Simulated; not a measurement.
# Ir4Eu2, PBE +U with spin-orbit coupling: a self-consistent calculation at fixed positions

Program: an electronic-structure code (development build), plane waves with its own PAW datasets. The cell is a known structure type with other elements put in, at an estimated volume. It was generated, and needn't be a real material.

## Input

Lengths are in Å, energies in eV and positions fractional. Keys for the starting density, mixing and convergence are left out.

```yaml
crystal:
  lattice:
    - [0.0, 4.097256, 4.097256]
    - [4.097256, 0.0, 4.097256]
    - [4.097256, 4.097256, 0.0]
  atoms:
    - { symbol: Ir, position: [0.625, 0.625, 0.625] }
    - { symbol: Ir, position: [0.125, 0.625, 0.625] }
    - { symbol: Ir, position: [0.625, 0.625, 0.125] }
    - { symbol: Ir, position: [0.625, 0.125, 0.625] }
    - { symbol: Eu, position: [0.0, 0.0, 0.0] }
    - { symbol: Eu, position: [0.25, 0.25, 0.25] }
kpoints:
  mp_grid: { grid: [4, 4, 4], shift: [0.0, 0.0, 0.0] }
magnetization:
  noncollinear: true
  spin_orbit: true
scf:
  occupations: { method: fermi_dirac, width: 0.0322 }
hamiltonian:
  pseudopotentials: { kind: paw_fr }
  xc: pbe
  hubbard:
    projectors: all-electron-ortho-atomic
    sites: [{ species: Ir, l: d, u_eff: 6.68 }]
basis:
  ecutwfc: 420
```

## Result

- Free energy: -65391.7598 eV per cell, -10898.6266 eV per atom (its zero depends on the PAW datasets)
- Energy extrapolated to zero smearing: -65391.7250 eV per cell
- Valence electrons: 102
- k-points at the start of the run: 36 (the crystal's symmetry wasn't imposed)
- Spin: spinor wavefunctions, with every site's spin moment under 0.01 μB

Electrons near each atom are the smooth valence density's integral over a sphere (radii in Å: Ir 1.40, Eu 1.40). The spheres may overlap, only waves up to 11 Å⁻¹ are summed, and the values aren't ionic charges.

| Atom | Electrons |
|---|---|
| Ir 1 | 15.70 |
| Ir 2 | 15.81 |
| Ir 3 | 15.70 |
| Ir 4 | 15.70 |
| Eu 5 | 14.61 |
| Eu 6 | 14.61 |

Eigenvalues of the Hubbard occupation matrices (spin and orbital together):

- Ir 1 5d: 0.20 0.20 0.91 0.91 0.93 0.93 0.94 0.94 0.95 0.95
- Ir 2 5d: 0.57 0.57 0.81 0.81 0.86 0.86 0.93 0.93 0.95 0.95
- Ir 3 5d: 0.20 0.20 0.91 0.91 0.93 0.93 0.94 0.94 0.95 0.95
- Ir 4 5d: 0.20 0.20 0.91 0.91 0.93 0.93 0.94 0.94 0.95 0.95

Long-wave Fourier components of the smooth valence density, as its integral over the cell times exp(-iG·r), in electrons:

| h k l | d, Å | Re | Im |
|---|---|---|---|
| 0 0 1 | 4.731 | -6.31 | 6.31 |
| 0 1 0 | 4.731 | -6.31 | 6.31 |
| 1 0 0 | 4.731 | -6.14 | 6.14 |
| 1 1 1 | 4.731 | -6.31 | -6.31 |
| 0 1 1 | 4.097 | 0.00 | -0.10 |
| 1 0 1 | 4.097 | 0.00 | 0.10 |
| 1 1 0 | 4.097 | 0.00 | 0.10 |
| 0 1 -1 | 2.897 | 18.4 | 0.00 |
| 1 0 -1 | 2.897 | 18.3 | 0.00 |
| 1 1 2 | 2.897 | 18.4 | 0.00 |
| 1 2 1 | 2.897 | 18.4 | 0.00 |
| 1 -1 0 | 2.897 | 18.3 | 0.00 |
| 2 1 1 | 2.897 | 18.3 | 0.00 |
| 0 1 2 | 2.471 | 19.2 | 19.2 |

This state isn't known to be the ground state.
